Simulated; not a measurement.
# Si4S4Hf4, PBE: a self-consistent calculation at fixed positions

Program: an electronic-structure code (development build), plane waves with its own PAW datasets. The cell is a slab in vacuum. It was generated, and needn't be a real material.

## Input

Lengths are in Å, energies in eV and positions fractional. Keys for the starting density, mixing and convergence are left out.

```yaml
crystal:
  lattice:
    - [3.484654, 0.0, 0.0]
    - [-0.16875, 3.338676, 0.0]
    - [0.0, 0.0, 23.865591]
  atoms:
    - { symbol: Si, position: [0.002003, 0.9995, 0.044953] }
    - { symbol: Si, position: [0.126637, 0.062313, 0.37392] }
    - { symbol: Si, position: [0.502635, 0.496105, 0.042665] }
    - { symbol: Si, position: [0.610536, 0.531344, 0.374674] }
    - { symbol: S, position: [0.076095, 0.532389, 0.24515] }
    - { symbol: S, position: [0.18123, 0.61014, 0.576772] }
    - { symbol: S, position: [0.549479, 0.042342, 0.173127] }
    - { symbol: S, position: [0.65985, 0.094088, 0.500851] }
    - { symbol: Hf, position: [0.05852, 0.511435, 0.134171] }
    - { symbol: Hf, position: [0.124183, 0.557212, 0.464867] }
    - { symbol: Hf, position: [0.599086, 0.048783, 0.288826] }
    - { symbol: Hf, position: [0.711193, 0.09816, 0.614914] }
kpoints:
  mp_grid: { grid: [5, 5, 1], shift: [0.5, 0.5, 0.0] }
magnetization:
  spin_polarized: false
scf:
  occupations: { method: fermi_dirac }
  lower_state_search: "off"
hamiltonian:
  pseudopotentials: { kind: paw }
  xc: pbe
basis:
  ecutwfc: 420
```

## Result

- Free energy: -69044.9913 eV per cell, -5753.7493 eV per atom (its zero depends on the PAW datasets)
- Energy extrapolated to zero smearing: -69044.8787 eV per cell
- Valence electrons: 144
- k-points at the start of the run: 13
- Spin: not polarised

Electrons near each atom are the smooth valence density's integral over a sphere (radii in Å: Si 1.40, S 1.32, Hf 1.40). The spheres may overlap, only waves up to 11 Å⁻¹ are summed, and the values aren't ionic charges.

| Atom | Electrons |
|---|---|
| Si 1 | 3.65 |
| Si 2 | 3.97 |
| Si 3 | 3.60 |
| Si 4 | 3.97 |
| S 5 | 5.59 |
| S 6 | 5.64 |
| S 7 | 5.62 |
| S 8 | 5.67 |
| Hf 9 | 24.25 |
| Hf 10 | 24.31 |
| Hf 11 | 24.26 |
| Hf 12 | 24.00 |

Long-wave Fourier components of the smooth valence density, as the integral over the cell of the density times exp(-iG·r), in electrons:

| h k l | d, Å | Re | Im |
|---|---|---|---|
| 0 0 1 | 23.866 | -39.8 | -49.0 |
| 0 0 2 | 11.933 | 7.07 | -33.6 |
| 0 0 3 | 7.955 | -11.6 | 10.9 |
| 0 0 4 | 5.966 | -14.2 | -6.66 |
| 0 0 5 | 4.773 | -14.5 | -16.7 |
| 0 0 6 | 3.978 | 1.74 | 67.3 |
| 1 0 0 | 3.480 | 10.6 | 8.35 |
| 1 0 1 | 3.444 | -3.65 | -11.2 |
| 1 0 -1 | 3.444 | 13.6 | -3.89 |
| 0 0 7 | 3.409 | 26.1 | -33.4 |
| 1 0 2 | 3.341 | 30.9 | -29.6 |
| 1 0 -2 | 3.341 | 10.6 | -3.19 |
| 0 1 0 | 3.339 | -3.15 | -8.67 |
| 0 1 1 | 3.307 | -7.22 | 13.3 |

This state isn't known to be the ground state.
